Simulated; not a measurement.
# MnCoF6, r2SCAN: a self-consistent calculation at fixed positions

Program: an electronic-structure code (development build), plane waves with its own PAW datasets. The cell is a known structure type with other elements put in, at an estimated volume. It was generated, and needn't be a real material.

## Input

Lengths are in Å, energies in eV and positions fractional. Keys for the starting density, mixing and convergence are left out.

```yaml
crystal:
  lattice:
    - [0.0, 5.54011998, 0.0]
    - [5.54011998, 0.0, 0.0]
    - [2.77005999, 2.77005999, -4.22643858]
  atoms:
    - { symbol: Mn, position: [0.0, 0.0, 0.0] }
    - { symbol: Co, position: [0.5, 0.5, 0.0] }
    - { symbol: F, position: [0.244, 0.244, 0.0] }
    - { symbol: F, position: [0.244, 0.756, 0.0] }
    - { symbol: F, position: [0.756, 0.756, 0.0] }
    - { symbol: F, position: [0.756, 0.244, 0.0] }
    - { symbol: F, position: [0.216, 0.216, 0.568] }
    - { symbol: F, position: [0.784, 0.784, 0.432] }
kpoints:
  mp_grid: { grid: [4, 4, 4], shift: [0.0, 0.0, 0.0] }
magnetization:
  spin_polarized: true
scf:
  occupations: { method: fermi_dirac }
hamiltonian:
  pseudopotentials: { kind: paw }
  xc: r2scan
basis:
  ecutwfc: 500
```

## Result

- Free energy: -13895.9221 eV per cell, -1736.9903 eV per atom (its zero depends on the PAW datasets)
- Energy extrapolated to zero smearing: -13895.9024 eV per cell
- Valence electrons: 74
- k-points at the start of the run: 36 (the crystal's symmetry wasn't imposed)
- Spin: collinear
- Total spin moment of the cell: about 6.1 μB

Electrons near each atom are the smooth valence density's integral over a sphere (radii in Å: Mn 1.40, Co 1.39, F 0.96). The spheres may overlap, only waves up to 11 Å⁻¹ are summed, and the values aren't ionic charges. The spin moments are the program's own, from other spheres that don't overlap.

| Atom | Electrons | Spin moment, μB |
|---|---|---|
| Mn 1 | 15.41 | 2.64 |
| Co 2 | 15.99 | 2.61 |
| F 3 | 6.73 | 0.04 |
| F 4 | 6.73 | 0.04 |
| F 5 | 6.73 | 0.04 |
| F 6 | 6.73 | 0.04 |
| F 7 | 6.71 | 0.06 |
| F 8 | 6.71 | 0.06 |

Long-wave Fourier components of the smooth valence density, as its integral over the cell times exp(-iG·r), in electrons:

| h k l | d, Å | Re | Im |
|---|---|---|---|
| 0 1 0 | 4.634 | 1.50 | 0.00 |
| 0 1 1 | 4.634 | 1.50 | 0.00 |
| 1 0 0 | 4.634 | 1.49 | 0.00 |
| 1 0 1 | 4.634 | 1.48 | 0.00 |
| 0 0 1 | 4.226 | 39.2 | 0.00 |
| 1 1 1 | 3.917 | 37.2 | 0.00 |
| 1 -1 0 | 3.917 | 37.2 | 0.00 |
| 1 1 0 | 2.873 | 12.1 | 0.00 |
| 1 1 2 | 2.873 | 12.1 | 0.00 |
| 1 -1 1 | 2.873 | 12.1 | 0.00 |
| 1 -1 -1 | 2.873 | 12.1 | 0.00 |
| 0 2 1 | 2.770 | 10.9 | 0.00 |
| 2 0 1 | 2.770 | 11.0 | 0.00 |
| 0 1 2 | 2.511 | -7.49 | 0.00 |

This state isn't known to be the ground state.
